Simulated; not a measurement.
# Ti3Pd5, HSE06: a self-consistent calculation at fixed positions

Program: an electronic-structure code (development build), plane waves with its own PAW datasets. The cell matches entry 1522190 of the Crystallography Open Database, at 1.046 times its volume per atom.

## Input

Lengths are in Å, energies in eV and positions fractional. Keys for the starting density, mixing and convergence are left out.

```yaml
crystal:
  lattice:
    - [3.312833, 0.0, 0.0]
    - [0.0, 3.312833, 0.0]
    - [0.0, 0.0, 11.610651]
  atoms:
    - { symbol: Ti, position: [0.5, 0.5, 0.125] }
    - { symbol: Ti, position: [0.5, 0.5, 0.875] }
    - { symbol: Pd, position: [0.0, 0.0, 0.25] }
    - { symbol: Pd, position: [0.0, 0.0, 0.75] }
    - { symbol: Pd, position: [0.0, 0.0, 0.0] }
    - { symbol: Pd, position: [0.5, 0.5, 0.375] }
    - { symbol: Pd, position: [0.5, 0.5, 0.625] }
    - { symbol: Ti, position: [0.0, 0.0, 0.5] }
kpoints:
  mp_grid: { grid: [3, 3, 1], shift: [0, 0, 0] }
magnetization:
  spin_polarized: false
scf:
  occupations: { method: fermi_dirac, width: 0.0385 }
hamiltonian:
  pseudopotentials: { kind: paw }
  xc: hse06
basis:
  ecutwfc: 420
```

## Result

The hybrid ran on the mesh above. Its free energy and density were then corrected to a 5×5×2 mesh, by adding the change that a PBE run showed between the two meshes.

- Free energy: -42378.5418 eV per cell, -5297.3177 eV per atom (its zero depends on the PAW datasets)
- Valence electrons: 126
- k-points at the start of the run: 3
- Spin: not polarised

Electrons near each atom are the smooth valence density's integral over a sphere (radii in Å: Ti 1.40, Pd 1.40). The spheres may overlap, only waves up to 11 Å⁻¹ are summed, and the values aren't ionic charges.

| Atom | Electrons |
|---|---|
| Ti 1 | 10.72 |
| Ti 2 | 10.72 |
| Pd 3 | 17.43 |
| Pd 4 | 17.43 |
| Pd 5 | 17.51 |
| Pd 6 | 17.43 |
| Pd 7 | 17.43 |
| Ti 8 | 10.68 |

Long-wave Fourier components of the smooth valence density, as its integral over the cell times exp(-iG·r), in electrons:

| h k l | d, Å | Re | Im |
|---|---|---|---|
| 0 0 1 | 11.611 | -2.48 | 0.00 |
| 0 0 2 | 5.805 | -5.75 | 0.00 |
| 0 0 3 | 3.870 | 12.5 | 0.00 |
| 0 1 0 | 3.313 | 4.81 | 0.00 |
| 1 0 0 | 3.313 | 4.81 | 0.00 |
| 0 1 1 | 3.186 | 11.4 | 0.00 |
| 0 1 -1 | 3.186 | 11.4 | 0.00 |
| 1 0 1 | 3.186 | 11.4 | 0.00 |
| 1 0 -1 | 3.186 | 11.4 | 0.00 |
| 0 0 4 | 2.903 | 4.39 | 0.00 |
| 0 1 2 | 2.877 | -4.43 | 0.00 |
| 0 1 -2 | 2.877 | -4.43 | 0.00 |
| 1 0 2 | 2.877 | -4.43 | 0.00 |
| 1 0 -2 | 2.877 | -4.43 | 0.00 |

This state isn't known to be the ground state.
